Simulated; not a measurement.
# Ge4La2, a composed functional: a self-consistent calculation at fixed positions

Program: an electronic-structure code (development build), plane waves with its own PAW datasets. The cell is a known structure type with other elements put in, then strained and with its atoms displaced. It was generated, and needn't be a real material.

## Input

Lengths are in Å, energies in eV and positions fractional. Keys for the starting density, mixing and convergence are left out.

```yaml
crystal:
  lattice:
    - [0.082903, 4.291263, 0.0466]
    - [4.220945, 0.082903, -0.06012]
    - [2.253126, 2.108641, -6.963757]
  atoms:
    - { symbol: Ge, position: [0.397935, 0.358994, 0.191448] }
    - { symbol: Ge, position: [0.154551, 0.67853, 0.648394] }
    - { symbol: Ge, position: [0.308593, 0.821264, 0.32981] }
    - { symbol: Ge, position: [0.535962, 0.613725, 0.819332] }
    - { symbol: La, position: [0.010298, 0.030573, 0.007858] }
    - { symbol: La, position: [0.779183, 0.243081, 0.48953] }
kpoints:
  mp_grid: { grid: [5, 5, 3], shift: [0.5, 0.5, 0.5] }
magnetization:
  spin_polarized: false
scf:
  occupations: { method: fermi_dirac }
  lower_state_search: "off"
hamiltonian:
  pseudopotentials: { kind: paw }
  xc: { exchange: { b88: 0.15, rpbe: 0.85 }, correlation: vwn5 }
basis:
  ecutwfc: 420
```

## Result

- Free energy: -30004.6735 eV per cell, -5000.7789 eV per atom (its zero depends on the PAW datasets)
- Energy extrapolated to zero smearing: -30004.6200 eV per cell
- Valence electrons: 78
- k-points at the start of the run: 38
- Spin: not polarised

Electrons near each atom are the smooth valence density's integral over a sphere (radii in Å: Ge 1.40, La 1.40). The spheres may overlap, only waves up to 11 Å⁻¹ are summed, and the values aren't ionic charges.

| Atom | Electrons |
|---|---|
| Ge 1 | 13.51 |
| Ge 2 | 13.45 |
| Ge 3 | 13.66 |
| Ge 4 | 13.27 |
| La 5 | 8.36 |
| La 6 | 8.41 |

Long-wave Fourier components of the smooth valence density, as its integral over the cell times exp(-iG·r), in electrons:

| h k l | d, Å | Re | Im |
|---|---|---|---|
| 0 0 1 | 6.954 | -3.81 | -2.32 |
| 1 0 0 | 4.124 | -10.4 | -18.4 |
| 1 0 1 | 4.071 | -14.7 | 9.51 |
| 0 1 1 | 4.069 | -14.4 | -15.6 |
| 0 1 0 | 4.003 | -9.35 | 11.6 |
| 0 0 2 | 3.477 | -13.3 | -0.06 |
| 1 0 -1 | 3.184 | 3.80 | -2.46 |
| 0 1 2 | 3.166 | 4.25 | -5.26 |
| 1 0 2 | 3.112 | 11.1 | 3.38 |
| 0 1 -1 | 3.075 | 11.7 | 2.04 |
| 1 1 1 | 3.068 | -0.54 | 0.45 |
| 1 -1 0 | 2.949 | -1.22 | 1.35 |
| 1 1 2 | 2.812 | 23.9 | 2.84 |
| 1 1 0 | 2.802 | 23.9 | 1.67 |

This state isn't known to be the ground state.
